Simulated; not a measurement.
# Ti4O6, PBE: a self-consistent calculation at fixed positions

Program: an electronic-structure code (development build), plane waves with its own PAW datasets. The cell is strained, with displaced atoms. It was generated, and needn't be a real material.

## Input

Lengths are in Å, energies in eV and positions fractional. Keys for the starting density, mixing and convergence are left out.

```yaml
crystal:
  lattice:
    - [5.49063669, 0.01544374, 0.007072]
    - [3.01699434, 4.62732377, -0.00253827]
    - [3.01417581, 1.63587378, 4.32433965]
  atoms:
    - { symbol: Ti, position: [0.09054032, 0.10410981, 0.09836568] }
    - { symbol: Ti, position: [0.37984115, 0.40320505, 0.40121189] }
    - { symbol: Ti, position: [0.88897846, 0.90487296, 0.91201993] }
    - { symbol: Ti, position: [0.59028904, 0.58325657, 0.61949011] }
    - { symbol: O, position: [0.70777268, 0.80836895, 0.24334257] }
    - { symbol: O, position: [0.23823022, 0.71231897, 0.80383716] }
    - { symbol: O, position: [0.809318, 0.23470513, 0.68438599] }
    - { symbol: O, position: [0.30635742, 0.21652787, 0.73267358] }
    - { symbol: O, position: [0.74721757, 0.29542884, 0.20870333] }
    - { symbol: O, position: [0.21316882, 0.74504534, 0.27961308] }
kpoints:
  mp_grid: { grid: [4, 4, 4], shift: [0.5, 0.0, 0.5] }
magnetization:
  spin_polarized: false
scf:
  occupations: { method: gaussian, width: 0.0584 }
  lower_state_search: "off"
hamiltonian:
  pseudopotentials: { kind: paw }
  xc: pbe
basis:
  ecutwfc: 420
```

## Result

- Free energy: -13389.7600 eV per cell, -1338.9760 eV per atom (its zero depends on the PAW datasets)
- Energy extrapolated to zero smearing: -13389.7589 eV per cell
- Valence electrons: 84
- k-points at the start of the run: 32
- Spin: not polarised

Electrons near each atom are the smooth valence density's integral over a sphere (radii in Å: Ti 1.40, O 0.95). The spheres may overlap, only waves up to 11 Å⁻¹ are summed, and the values aren't ionic charges.

| Atom | Electrons |
|---|---|
| Ti 1 | 14.87 |
| Ti 2 | 15.70 |
| Ti 3 | 15.98 |
| Ti 4 | 14.49 |
| O 5 | 6.31 |
| O 6 | 6.32 |
| O 7 | 6.33 |
| O 8 | 6.35 |
| O 9 | 6.28 |
| O 10 | 6.35 |

Long-wave Fourier components of the smooth valence density, as its integral over the cell times exp(-iG·r), in electrons:

| h k l | d, Å | Re | Im |
|---|---|---|---|
| 1 1 1 | 4.606 | 1.09 | 0.36 |
| 0 1 0 | 4.325 | 0.03 | -1.20 |
| 0 0 1 | 4.323 | 0.79 | -0.09 |
| 1 0 0 | 4.293 | 0.58 | -0.45 |
| 0 1 1 | 3.796 | 20.5 | 1.89 |
| 1 1 0 | 3.795 | 20.5 | 2.36 |
| 1 0 1 | 3.791 | 19.2 | 0.28 |
| 1 2 1 | 2.756 | -29.3 | 1.94 |
| 1 1 2 | 2.753 | -29.4 | -0.79 |
| 2 1 1 | 2.738 | -29.7 | -1.84 |
| 0 1 -1 | 2.630 | 17.6 | 3.18 |
| 1 0 -1 | 2.617 | 17.5 | 2.38 |
| 1 -1 0 | 2.617 | 17.5 | 2.64 |
| 1 2 2 | 2.365 | -0.40 | 0.43 |

This state isn't known to be the ground state.
